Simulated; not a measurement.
# TbGe, a composed functional: a self-consistent calculation at fixed positions

Program: an electronic-structure code (development build), plane waves with its own PAW datasets. The cell is a known structure type with other elements put in, then strained and with its atoms displaced. It was generated, and needn't be a real material.

## Input

Lengths are in Å, energies in eV and positions fractional. Keys for the starting density, mixing and convergence are left out.

```yaml
crystal:
  lattice:
    - [-0.008455, 2.894156, 2.843908]
    - [2.878847, -0.019403, 2.854855]
    - [2.90203, 2.928286, -0.042586]
  atoms:
    - { symbol: Tb, position: [0.509382, 0.477312, 0.512782] }
    - { symbol: Ge, position: [0.040637, 0.004398, 0.916086] }
kpoints:
  mp_grid: { grid: [5, 5, 5], shift: [0.0, 0.5, 0.0] }
magnetization:
  spin_polarized: false
scf:
  occupations: { method: fermi_dirac, width: 0.1342 }
  lower_state_search: "off"
hamiltonian:
  pseudopotentials: { kind: paw }
  xc:
    exchange: { pbe: { weight: 1.0, kappa: 0.749, mu: 0.1088 } }
    correlation: { pbe: { weight: 1.0, beta: 0.0579 } }
basis:
  ecutwfc: 420
```

## Result

- Free energy: -14048.4380 eV per cell, -7024.2190 eV per atom (its zero depends on the PAW datasets)
- Energy extrapolated to zero smearing: -14047.8811 eV per cell
- Valence electrons: 33
- k-points at the start of the run: 63
- Spin: not polarised

Electrons near each atom are the smooth valence density's integral over a sphere (radii in Å: Tb 1.40, Ge 1.40). The spheres may overlap, only waves up to 11 Å⁻¹ are summed, and the values aren't ionic charges.

| Atom | Electrons |
|---|---|
| Tb 1 | 16.93 |
| Ge 2 | 13.01 |

Long-wave Fourier components of the smooth valence density, as its integral over the cell times exp(-iG·r), in electrons:

| h k l | d, Å | Re | Im |
|---|---|---|---|
| 0 0 1 | 3.382 | -3.67 | 6.27 |
| 0 1 0 | 3.346 | -2.14 | -2.08 |
| 1 0 0 | 3.329 | -2.56 | -1.87 |
| 1 1 1 | 3.316 | -2.54 | 2.45 |
| 1 0 1 | 2.921 | 20.4 | 1.01 |
| 0 1 1 | 2.894 | 19.5 | 5.26 |
| 1 1 0 | 2.870 | 20.1 | -1.72 |
| 0 1 -1 | 2.066 | 14.2 | -2.14 |
| 1 1 2 | 2.061 | 13.3 | 4.56 |
| 1 -1 0 | 2.051 | 15.0 | -3.27 |
| 1 0 -1 | 2.049 | 13.2 | -5.04 |
| 2 1 1 | 2.029 | 15.2 | -0.52 |
| 1 2 1 | 2.027 | 14.9 | 2.71 |
| 1 0 2 | 1.770 | -1.73 | 6.13 |

This state isn't known to be the ground state.
